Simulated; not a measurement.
# NdBiV2O5, r2SCAN: a self-consistent calculation at fixed positions

Program: an electronic-structure code (development build), plane waves with its own PAW datasets. The cell is a known structure type with other elements put in, at an estimated volume. It was generated, and needn't be a real material.

## Input

Lengths are in Å, energies in eV and positions fractional. Keys for the starting density, mixing and convergence are left out.

```yaml
crystal:
  lattice:
    - [4.00017656, 0.0, 0.0]
    - [0.0, 3.99532562, 0.0]
    - [0.0, 0.0, 7.71803822]
  atoms:
    - { symbol: Nd, position: [0.0, 0.0, 0.5] }
    - { symbol: Bi, position: [0.0, 0.0, 0.0] }
    - { symbol: V, position: [0.5, 0.5, 0.2578] }
    - { symbol: V, position: [0.5, 0.5, 0.7422] }
    - { symbol: O, position: [0.5, 0.5, 0.0] }
    - { symbol: O, position: [0.5, 0.0, 0.3048] }
    - { symbol: O, position: [0.5, 0.0, 0.6952] }
    - { symbol: O, position: [0.0, 0.5, 0.3047] }
    - { symbol: O, position: [0.0, 0.5, 0.6953] }
kpoints:
  mp_grid: { grid: [5, 5, 3], shift: [0.0, 0.5, 0.0] }
magnetization:
  spin_polarized: false
scf:
  occupations: { method: fermi_dirac }
  lower_state_search: standard
hamiltonian:
  pseudopotentials: { kind: paw }
  xc: r2scan
basis:
  ecutwfc: 500
```

## Result

- Free energy: -28435.9259 eV per cell, -3159.5473 eV per atom (its zero depends on the PAW datasets)
- Energy extrapolated to zero smearing: -28435.6313 eV per cell
- Valence electrons: 85
- k-points at the start of the run: 38 (the crystal's symmetry wasn't imposed)
- Spin: not polarised

Electrons near each atom are the smooth valence density's integral over a sphere (radii in Å: Nd 1.40, Bi 1.40, V 1.40, O 0.95). The spheres may overlap, only waves up to 11 Å⁻¹ are summed, and the values aren't ionic charges.

| Atom | Electrons |
|---|---|
| Nd 1 | 11.50 |
| Bi 2 | 12.56 |
| V 3 | 12.51 |
| V 4 | 12.51 |
| O 5 | 5.61 |
| O 6 | 5.70 |
| O 7 | 5.70 |
| O 8 | 5.70 |
| O 9 | 5.70 |

Long-wave Fourier components of the smooth valence density, as its integral over the cell times exp(-iG·r), in electrons:

| h k l | d, Å | Re | Im |
|---|---|---|---|
| 0 0 1 | 7.718 | -2.07 | 0.00 |
| 1 0 0 | 4.000 | -5.82 | 0.00 |
| 0 1 0 | 3.995 | -5.84 | 0.00 |
| 0 0 2 | 3.859 | -11.4 | 0.00 |
| 1 0 1 | 3.551 | -2.69 | 0.00 |
| 1 0 -1 | 3.551 | -2.69 | 0.00 |
| 0 1 1 | 3.548 | -2.72 | 0.00 |
| 0 1 -1 | 3.548 | -2.72 | 0.00 |
| 1 1 0 | 2.827 | 16.1 | 0.00 |
| 1 -1 0 | 2.827 | 16.1 | 0.00 |
| 1 0 2 | 2.777 | 24.3 | 0.00 |
| 1 0 -2 | 2.777 | 24.3 | 0.00 |
| 0 1 2 | 2.776 | 24.3 | 0.00 |
| 0 1 -2 | 2.776 | 24.3 | 0.00 |

This state isn't known to be the ground state.
